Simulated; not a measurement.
# Mn2VGa, a composed functional: a self-consistent calculation at fixed positions

Program: an electronic-structure code (development build), plane waves with its own PAW datasets. The cell is strained, with displaced atoms. It was generated, and needn't be a real material.

## Input

Lengths are in Å, energies in eV and positions fractional. Keys for the starting density, mixing and convergence are left out.

```yaml
crystal:
  lattice:
    - [3.6e-05, 2.968484, 3.002678]
    - [2.990425, -0.007979, 3.010692]
    - [2.992525, 2.978598, -0.010078]
  atoms:
    - { symbol: Mn, position: [0.23528, 0.255639, 0.270677], spin: 4.5 }
    - { symbol: Mn, position: [0.771294, 0.67671, 0.766271], spin: 4.5 }
    - { symbol: V, position: [0.466279, 0.470645, 0.527396], spin: 2.0 }
    - { symbol: Ga, position: [0.028154, 0.027104, 0.949604] }
kpoints:
  mp_grid: { grid: [5, 5, 5], shift: [0, 0, 0] }
magnetization:
  spin_polarized: true
scf:
  occupations: { method: fermi_dirac }
hamiltonian:
  pseudopotentials: { kind: paw }
  xc: { exchange: pbesol, correlation: pbesol, exx: { coeff: 0.075 } }
basis:
  ecutwfc: 420
```

## Result

- Free energy: -14375.7522 eV per cell, -3593.9381 eV per atom (its zero depends on the PAW datasets)
- Energy extrapolated to zero smearing: -14375.7257 eV per cell
- Valence electrons: 56
- k-points at the start of the run: 63
- Spin: collinear
- Total spin moment of the cell: about 4.1 μB

Electrons near each atom are the smooth valence density's integral over a sphere (radii in Å: Mn 1.40, V 1.40, Ga 1.40). The spheres may overlap, only waves up to 11 Å⁻¹ are summed, and the values aren't ionic charges. The spin moments are the program's own, from other spheres that don't overlap.

| Atom | Electrons | Spin moment, μB |
|---|---|---|
| Mn 1 | 14.71 | 2.93 |
| Mn 2 | 14.75 | 2.83 |
| V 3 | 12.43 | -1.59 |
| Ga 4 | 12.62 | -0.02 |

Long-wave Fourier components of the smooth valence density, as the integral over the cell of the density times exp(-iG·r), in electrons:

| h k l | d, Å | Re | Im |
|---|---|---|---|
| 0 0 1 | 3.465 | -0.06 | 4.68 |
| 0 1 0 | 3.462 | -4.86 | -4.54 |
| 1 1 1 | 3.450 | 4.21 | -2.10 |
| 1 0 0 | 3.450 | 3.25 | -3.72 |
| 1 1 0 | 3.012 | -4.02 | -3.83 |
| 0 1 1 | 2.991 | -2.63 | -0.52 |
| 1 0 1 | 2.978 | -3.15 | 4.45 |
| 0 1 -1 | 2.124 | 26.6 | 3.72 |
| 1 0 -1 | 2.123 | 27.6 | 0.33 |
| 1 2 1 | 2.122 | 26.6 | 5.11 |
| 1 1 2 | 2.111 | 28.4 | 1.73 |
| 2 1 1 | 2.111 | 28.2 | 1.91 |
| 1 -1 0 | 2.110 | 27.5 | -3.27 |
| 1 1 -1 | 1.817 | -0.75 | -7.16 |

This state isn't known to be the ground state.
